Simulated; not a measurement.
# SrRh, PBE: a self-consistent calculation at fixed positions

Program: an electronic-structure code (development build), plane waves with its own PAW datasets. The system is an isolated atom, molecule or cluster in a periodic box.

## Input

Lengths are in Å, energies in eV and positions fractional. Keys for the starting density, mixing and convergence are left out.

```yaml
crystal:
  lattice:
    - [12.645965, 0.0, 0.0]
    - [0.0, 10.047379, 0.0]
    - [0.0, 0.0, 10.529399]
  atoms:
    - { symbol: Sr, position: [0.131376, 0.654676, 0.192622] }
    - { symbol: Rh, position: [0.393407, 0.365717, 0.080576] }
kpoints:
  mp_grid: { grid: [1, 1, 1], shift: [0.0, 0.0, 0.0] }
magnetization:
  spin_polarized: false
scf:
  occupations: { method: fermi_dirac }
  lower_state_search: "off"
hamiltonian:
  pseudopotentials: { kind: paw }
  xc: pbe
basis:
  ecutwfc: 420
```

## Result

- Free energy: -9940.0347 eV per cell, -4970.0174 eV per atom (its zero depends on the PAW datasets)
- Energy extrapolated to zero smearing: -9939.8179 eV per cell
- Valence electrons: 27
- k-points at the start of the run: 1
- Spin: not polarised

Electrons near each atom are the smooth valence density's integral over a sphere (radii in Å: Sr 1.40, Rh 1.40). The spheres may overlap, only waves up to 11 Å⁻¹ are summed, and the values aren't ionic charges.

| Atom | Electrons |
|---|---|
| Sr 1 | 7.86 |
| Rh 2 | 15.77 |

Long-wave Fourier components of the smooth valence density, as its integral over the cell times exp(-iG·r), in electrons:

| h k l | d, Å | Re | Im |
|---|---|---|---|
| 1 0 0 | 12.646 | -6.85 | -17.1 |
| 0 0 1 | 10.529 | 17.5 | -16.3 |
| 0 1 0 | 10.047 | -15.9 | -4.94 |
| 1 0 1 | 8.092 | -19.5 | -10.1 |
| 1 0 -1 | 8.092 | 1.72 | -11.6 |
| 1 1 0 | 7.867 | 2.77 | 24.0 |
| 1 -1 0 | 7.867 | 7.45 | -3.83 |
| 0 1 1 | 7.269 | -10.2 | 1.54 |
| 0 1 -1 | 7.269 | -11.4 | -17.2 |
| 2 0 0 | 6.323 | 2.77 | 7.15 |
| 1 1 1 | 6.302 | 15.8 | 13.9 |
| 1 1 -1 | 6.302 | -13.1 | 18.0 |
| 1 -1 1 | 6.302 | 8.15 | -2.77 |
| 1 -1 -1 | 6.302 | 12.7 | -2.43 |

This state isn't known to be the ground state.
